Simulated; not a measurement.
# O9BaTa2Bi2, a composed functional: a self-consistent calculation at fixed positions

Program: an electronic-structure code (development build), plane waves with its own PAW datasets. The cell is strained, with displaced atoms. It was generated, and needn't be a real material.

## Input

Lengths are in Å, energies in eV and positions fractional. Keys for the starting density, mixing and convergence are left out.

```yaml
crystal:
  lattice:
    - [-0.005625, 3.958037, -0.010272]
    - [3.971344, -0.005625, 0.010555]
    - [1.94847, 2.009675, -12.910025]
  atoms:
    - { symbol: O, position: [0.333756, 0.302679, 0.337797] }
    - { symbol: O, position: [0.738909, 0.68005, 0.684279] }
    - { symbol: Ba, position: [0.001167, 0.030466, 0.992734] }
    - { symbol: Ta, position: [0.410144, 0.468065, 0.184651] }
    - { symbol: Ta, position: [0.554849, 0.629495, 0.833685] }
    - { symbol: O, position: [0.462025, 0.491363, 0.994199] }
    - { symbol: O, position: [0.777951, 0.247778, 0.503943] }
    - { symbol: O, position: [0.238533, 0.812417, 0.510389] }
    - { symbol: O, position: [0.942653, 0.35947, 0.153868] }
    - { symbol: O, position: [0.39964, 0.941198, 0.1567] }
    - { symbol: O, position: [0.101478, 0.558154, 0.851237] }
    - { symbol: O, position: [0.551822, 0.085136, 0.847173] }
    - { symbol: Bi, position: [0.203637, 0.223991, 0.612103] }
    - { symbol: Bi, position: [0.868017, 0.85565, 0.390863] }
kpoints:
  mp_grid: { grid: [5, 5, 2], shift: [0.5, 0.5, 0.0] }
magnetization:
  spin_polarized: false
scf:
  occupations: { method: cold, width: 0.0171 }
  lower_state_search: "off"
hamiltonian:
  pseudopotentials: { kind: paw }
  xc: { exchange: r2scan, correlation: pbe }
basis:
  ecutwfc: 500
```

## Result

- Free energy: -55793.7340 eV per cell, -3985.2667 eV per atom (its zero depends on the PAW datasets)
- Energy extrapolated to zero smearing: -55793.7340 eV per cell
- Valence electrons: 120
- k-points at the start of the run: 26
- Spin: not polarised

Electrons near each atom are the smooth valence density's integral over a sphere (radii in Å: O 0.95, Ba 1.40, Ta 1.40, Bi 1.40). The spheres may overlap, only waves up to 11 Å⁻¹ are summed, and the values aren't ionic charges.

| Atom | Electrons |
|---|---|
| O 1 | 5.64 |
| O 2 | 5.66 |
| Ba 3 | 7.47 |
| Ta 4 | 11.42 |
| Ta 5 | 12.12 |
| O 6 | 5.74 |
| O 7 | 5.60 |
| O 8 | 5.62 |
| O 9 | 5.75 |
| O 10 | 5.81 |
| O 11 | 5.91 |
| O 12 | 5.88 |
| Bi 13 | 12.42 |
| Bi 14 | 12.43 |

Long-wave Fourier components of the smooth valence density, as its integral over the cell times exp(-iG·r), in electrons:

| h k l | d, Å | Re | Im |
|---|---|---|---|
| 0 0 1 | 12.910 | 0.63 | 1.01 |
| 0 0 2 | 6.455 | 2.37 | 2.59 |
| 0 0 3 | 4.303 | -16.4 | 4.14 |
| 0 1 0 | 3.928 | -6.88 | -2.29 |
| 0 1 1 | 3.922 | -17.0 | -0.43 |
| 1 0 1 | 3.915 | -17.4 | -3.29 |
| 1 0 0 | 3.909 | -6.89 | -6.99 |
| 0 1 -1 | 3.613 | -6.30 | 4.07 |
| 1 0 2 | 3.603 | -0.82 | -1.84 |
| 0 1 2 | 3.599 | -3.36 | -0.07 |
| 1 0 -1 | 3.589 | -9.00 | 0.54 |
| 0 0 4 | 3.228 | -19.3 | 2.97 |
| 0 1 -2 | 3.156 | 23.3 | -5.46 |
| 1 0 3 | 3.149 | 26.6 | -3.15 |

This state isn't known to be the ground state.
